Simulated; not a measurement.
# Al2C2Mg, PBE: a self-consistent calculation at fixed positions

Program: an electronic-structure code (development build), plane waves with its own PAW datasets. The cell matches entry 4030910 of the Crystallography Open Database, at 0.996 times its volume per atom.

## Input

Lengths are in Å, energies in eV and positions fractional. Keys for the starting density, mixing and convergence are left out.

```yaml
crystal:
  lattice:
    - [3.372352, 0.0, 0.0]
    - [-1.686176, 2.920545, 0.0]
    - [0.0, 0.0, 5.808994]
  atoms:
    - { symbol: Al, position: [0.33333, 0.66667, 0.3773] }
    - { symbol: Al, position: [0.66667, 0.33333, 0.6227] }
    - { symbol: C, position: [0.33333, 0.66667, 0.7346] }
    - { symbol: C, position: [0.66667, 0.33333, 0.2654] }
    - { symbol: Mg, position: [0.0, 0.0, 0.0] }
kpoints:
  mp_grid: { grid: [6, 6, 3], shift: [0.0, 0.0, 0.0] }
magnetization:
  spin_polarized: false
scf:
  occupations: { method: fermi_dirac }
  lower_state_search: "off"
hamiltonian:
  pseudopotentials: { kind: paw }
  xc: pbe
basis:
  ecutwfc: 420
```

## Result

- Free energy: -3500.4903 eV per cell, -700.0981 eV per atom (its zero depends on the PAW datasets)
- Energy extrapolated to zero smearing: -3500.4903 eV per cell
- Valence electrons: 24
- k-points at the start of the run: 17
- Spin: not polarised

Electrons near each atom are the smooth valence density's integral over a sphere (radii in Å: Al 1.40, C 1.06, Mg 1.40). The spheres may overlap, only waves up to 11 Å⁻¹ are summed, and the values aren't ionic charges.

| Atom | Electrons |
|---|---|
| Al 1 | 3.10 |
| Al 2 | 3.10 |
| C 3 | 3.92 |
| C 4 | 3.92 |
| Mg 5 | 9.04 |

Long-wave Fourier components of the smooth valence density, as its integral over the cell times exp(-iG·r), in electrons:

| h k l | d, Å | Re | Im |
|---|---|---|---|
| 0 0 1 | 5.809 | 5.35 | 0.00 |
| 0 1 0 | 2.921 | 4.08 | 0.00 |
| 1 0 0 | 2.921 | 4.08 | 0.00 |
| 1 -1 0 | 2.921 | 4.08 | 0.00 |
| 0 0 2 | 2.905 | 2.26 | 0.00 |
| 0 1 1 | 2.609 | 3.73 | 0.00 |
| 0 1 -1 | 2.609 | 10.4 | 0.00 |
| 1 0 1 | 2.609 | 10.4 | 0.00 |
| 1 0 -1 | 2.609 | 3.73 | 0.00 |
| 1 -1 1 | 2.609 | 3.73 | 0.00 |
| 1 -1 -1 | 2.609 | 10.4 | 0.00 |
| 0 1 2 | 2.059 | 7.67 | 0.00 |
| 0 1 -2 | 2.059 | 6.47 | 0.00 |
| 1 0 2 | 2.059 | 6.47 | 0.00 |

This state isn't known to be the ground state.
